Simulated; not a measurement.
# Sb4Eu4Pt4, r2SCAN: a self-consistent calculation at fixed positions

Program: an electronic-structure code (development build), plane waves with its own PAW datasets. The cell is a known structure type with other elements put in, then strained and with its atoms displaced. It was generated, and needn't be a real material.

## Input

Lengths are in Å, energies in eV and positions fractional. Keys for the starting density, mixing and convergence are left out.

```yaml
crystal:
  lattice:
    - [7.106018, -0.079349, -0.162607]
    - [-0.079349, 7.143804, 0.010016]
    - [-0.162607, 0.010016, 7.156943]
  atoms:
    - { symbol: Sb, position: [0.845706, 0.856627, 0.835744] }
    - { symbol: Sb, position: [0.667326, 0.160356, 0.338359] }
    - { symbol: Sb, position: [0.352017, 0.649353, 0.160887] }
    - { symbol: Sb, position: [0.150781, 0.329338, 0.663009] }
    - { symbol: Eu, position: [0.143981, 0.129258, 0.140464] }
    - { symbol: Eu, position: [0.341678, 0.86388, 0.637893] }
    - { symbol: Eu, position: [0.618223, 0.355888, 0.846427] }
    - { symbol: Eu, position: [0.868842, 0.635607, 0.348171] }
    - { symbol: Pt, position: [0.421689, 0.408459, 0.399181] }
    - { symbol: Pt, position: [0.09198, 0.572902, 0.905185] }
    - { symbol: Pt, position: [0.904292, 0.089998, 0.586088] }
    - { symbol: Pt, position: [0.593484, 0.916265, 0.091133] }
kpoints:
  mp_grid: { grid: [3, 3, 3], shift: [0.5, 0.0, 0.5] }
magnetization:
  spin_polarized: false
scf:
  occupations: { method: fermi_dirac, width: 0.0268 }
  lower_state_search: standard
hamiltonian:
  pseudopotentials: { kind: paw }
  xc: r2scan
basis:
  ecutwfc: 500
```

## Result

- Free energy: -111243.0416 eV per cell, -9270.2535 eV per atom (its zero depends on the PAW datasets)
- Energy extrapolated to zero smearing: -111242.9883 eV per cell
- Valence electrons: 200
- k-points at the start of the run: 14
- Spin: not polarised

Electrons near each atom are the smooth valence density's integral over a sphere (radii in Å: Sb 1.40, Eu 1.40, Pt 1.40). The spheres may overlap, only waves up to 11 Å⁻¹ are summed, and the values aren't ionic charges.

| Atom | Electrons |
|---|---|
| Sb 1 | 13.21 |
| Sb 2 | 13.34 |
| Sb 3 | 13.28 |
| Sb 4 | 13.28 |
| Eu 5 | 14.60 |
| Eu 6 | 14.60 |
| Eu 7 | 14.59 |
| Eu 8 | 14.59 |
| Pt 9 | 17.09 |
| Pt 10 | 17.05 |
| Pt 11 | 17.25 |
| Pt 12 | 17.07 |

Long-wave Fourier components of the smooth valence density, as its integral over the cell times exp(-iG·r), in electrons:

| h k l | d, Å | Re | Im |
|---|---|---|---|
| 0 0 1 | 7.151 | -0.24 | -0.80 |
| 0 1 0 | 7.143 | 1.72 | -4.10 |
| 1 0 0 | 7.099 | 0.13 | -0.49 |
| 1 0 -1 | 5.157 | -3.87 | -25.9 |
| 1 -1 0 | 5.092 | 1.49 | 22.2 |
| 0 1 1 | 5.059 | 1.15 | 23.4 |
| 0 1 -1 | 5.048 | -2.57 | 20.5 |
| 1 1 0 | 4.980 | 3.33 | 24.7 |
| 1 0 1 | 4.927 | 0.32 | 22.0 |
| 1 -1 -1 | 4.216 | -10.2 | 7.09 |
| 1 1 -1 | 4.147 | -16.2 | -2.01 |
| 1 -1 1 | 4.083 | -11.4 | -1.28 |
| 1 1 1 | 4.030 | -17.4 | 6.23 |
| 0 0 2 | 3.576 | -10.3 | 0.05 |

This state isn't known to be the ground state.
